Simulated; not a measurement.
# Sm2Ru5Ga8, PBEsol: a self-consistent calculation at fixed positions

Program: an electronic-structure code (development build), plane waves with its own PAW datasets. The cell is a crystal's, with a point defect. It was generated, and needn't be a real material.

## Input

Lengths are in Å, energies in eV and positions fractional. Keys for the starting density, mixing and convergence are left out.

```yaml
crystal:
  lattice:
    - [-0.026917, 6.008907, -0.007451]
    - [5.99874, -0.026917, 0.004984]
    - [2.980446, 2.999168, -6.587057]
  atoms:
    - { symbol: Sm, position: [0.532966, 0.990669, 0.003574] }
    - { symbol: Sm, position: [0.028631, 0.513598, 0.999039] }
    - { symbol: Ru, position: [0.181923, 0.171505, 0.652401] }
    - { symbol: Ru, position: [0.806666, 0.826064, 0.373381] }
    - { symbol: Ru, position: [0.725461, 0.290564, 0.516655] }
    - { symbol: Ru, position: [0.261749, 0.773266, 0.48724] }
    - { symbol: Ru, position: [0.507599, 0.528335, 0.984819] }
    - { symbol: Ga, position: [0.44738, 0.448576, 0.725855] }
    - { symbol: Ga, position: [0.460875, 0.875139, 0.670947] }
    - { symbol: Ga, position: [0.864316, 0.403984, 0.715801] }
    - { symbol: Ga, position: [0.531878, 0.132895, 0.308417] }
    - { symbol: Ga, position: [0.572035, 0.593113, 0.287071] }
    - { symbol: Ga, position: [0.15596, 0.601629, 0.302929] }
    - { symbol: Ga, position: [0.107722, 0.145769, 0.325025] }
    - { symbol: Ga, position: [0.004273, 0.068993, 0.992111] }
kpoints:
  mp_grid: { grid: [4, 4, 3], shift: [0.5, 0.5, 0.5] }
magnetization:
  spin_polarized: false
scf:
  occupations: { method: fermi_dirac }
  lower_state_search: "off"
hamiltonian:
  pseudopotentials: { kind: paw }
  xc: pbesol
basis:
  ecutwfc: 420
```

## Result

- Free energy: -75311.9609 eV per cell, -5020.7974 eV per atom (its zero depends on the PAW datasets)
- Energy extrapolated to zero smearing: -75311.1488 eV per cell
- Valence electrons: 216
- k-points at the start of the run: 24
- Spin: not polarised

Electrons near each atom are the smooth valence density's integral over a sphere (radii in Å: Sm 1.40, Ru 1.40, Ga 1.40). The spheres may overlap, only waves up to 11 Å⁻¹ are summed, and the values aren't ionic charges.

| Atom | Electrons |
|---|---|
| Sm 1 | 13.99 |
| Sm 2 | 13.91 |
| Ru 3 | 15.24 |
| Ru 4 | 15.35 |
| Ru 5 | 15.46 |
| Ru 6 | 15.52 |
| Ru 7 | 15.24 |
| Ga 8 | 12.74 |
| Ga 9 | 12.70 |
| Ga 10 | 12.68 |
| Ga 11 | 12.68 |
| Ga 12 | 12.69 |
| Ga 13 | 12.62 |
| Ga 14 | 12.43 |
| Ga 15 | 12.46 |

Long-wave Fourier components of the smooth valence density, as its integral over the cell times exp(-iG·r), in electrons:

| h k l | d, Å | Re | Im |
|---|---|---|---|
| 0 0 1 | 6.586 | -19.4 | -7.05 |
| 1 0 1 | 5.472 | 6.11 | -2.38 |
| 0 1 0 | 5.463 | -7.97 | -6.55 |
| 1 0 0 | 5.462 | -15.4 | -6.30 |
| 0 1 1 | 5.456 | 9.77 | -9.91 |
| 1 -1 0 | 4.264 | -6.00 | 8.92 |
| 1 1 1 | 4.226 | 14.3 | 10.1 |
| 1 -1 1 | 3.584 | 11.9 | 5.34 |
| 1 -1 -1 | 3.575 | 10.7 | 17.7 |
| 1 1 2 | 3.558 | -5.66 | 6.80 |
| 1 1 0 | 3.556 | 9.76 | -19.2 |
| 1 0 2 | 3.549 | 0.61 | 12.4 |
| 0 1 -1 | 3.546 | -24.8 | 6.72 |
| 1 0 -1 | 3.541 | -3.57 | 7.99 |

This state isn't known to be the ground state.
